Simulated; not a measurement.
# Rh3, a composed functional: a self-consistent calculation at fixed positions

Program: an electronic-structure code (development build), plane waves with its own PAW datasets. The cell is a crystal's, with a point defect. It was generated, and needn't be a real material.

## Input

Lengths are in Å, energies in eV and positions fractional. Keys for the starting density, mixing and convergence are left out.

```yaml
crystal:
  lattice:
    - [4.097422, 0.049558, 0.071705]
    - [0.049558, 4.057589, -0.064222]
    - [0.071705, -0.064222, 4.135872]
  atoms:
    - { symbol: Rh, position: [0.966755, 0.4771, 0.525722] }
    - { symbol: Rh, position: [0.487179, 0.015688, 0.525764] }
    - { symbol: Rh, position: [0.477831, 0.477687, 0.007987] }
kpoints:
  mp_grid: { grid: [5, 5, 4], shift: [0.5, 0.5, 0.5] }
magnetization:
  spin_polarized: false
scf:
  occupations: { method: fermi_dirac }
  lower_state_search: "off"
hamiltonian:
  pseudopotentials: { kind: paw }
  xc: { exchange: b88, correlation: pbe }
basis:
  ecutwfc: 420
```

## Result

- Free energy: -19256.0518 eV per cell, -6418.6839 eV per atom (its zero depends on the PAW datasets)
- Energy extrapolated to zero smearing: -19255.9101 eV per cell
- Valence electrons: 51
- k-points at the start of the run: 50
- Spin: not polarised

Electrons near each atom are the smooth valence density's integral over a sphere (radii in Å: Rh 1.40). The spheres may overlap, only waves up to 11 Å⁻¹ are summed, and the values aren't ionic charges.

| Atom | Electrons |
|---|---|
| Rh 1 | 15.82 |
| Rh 2 | 15.84 |
| Rh 3 | 15.82 |

Long-wave Fourier components of the smooth valence density, as its integral over the cell times exp(-iG·r), in electrons:

| h k l | d, Å | Re | Im |
|---|---|---|---|
| 0 0 1 | 4.132 | -12.7 | 3.57 |
| 1 0 0 | 4.095 | -13.1 | -0.13 |
| 0 1 0 | 4.055 | -12.7 | -4.98 |
| 1 0 1 | 2.962 | -10.4 | -2.32 |
| 0 1 -1 | 2.942 | -10.7 | 0.56 |
| 1 1 0 | 2.918 | -10.1 | -0.51 |
| 1 0 -1 | 2.858 | -9.56 | -3.14 |
| 0 1 1 | 2.849 | -9.72 | 1.53 |
| 1 -1 0 | 2.846 | -9.90 | -2.52 |
| 1 -1 1 | 2.397 | 25.5 | -1.13 |
| 1 1 1 | 2.386 | 24.9 | 2.02 |
| 1 1 -1 | 2.381 | 23.7 | 8.12 |
| 1 -1 -1 | 2.294 | 23.5 | 4.90 |
| 0 0 2 | 2.066 | 20.3 | -5.15 |

This state isn't known to be the ground state.
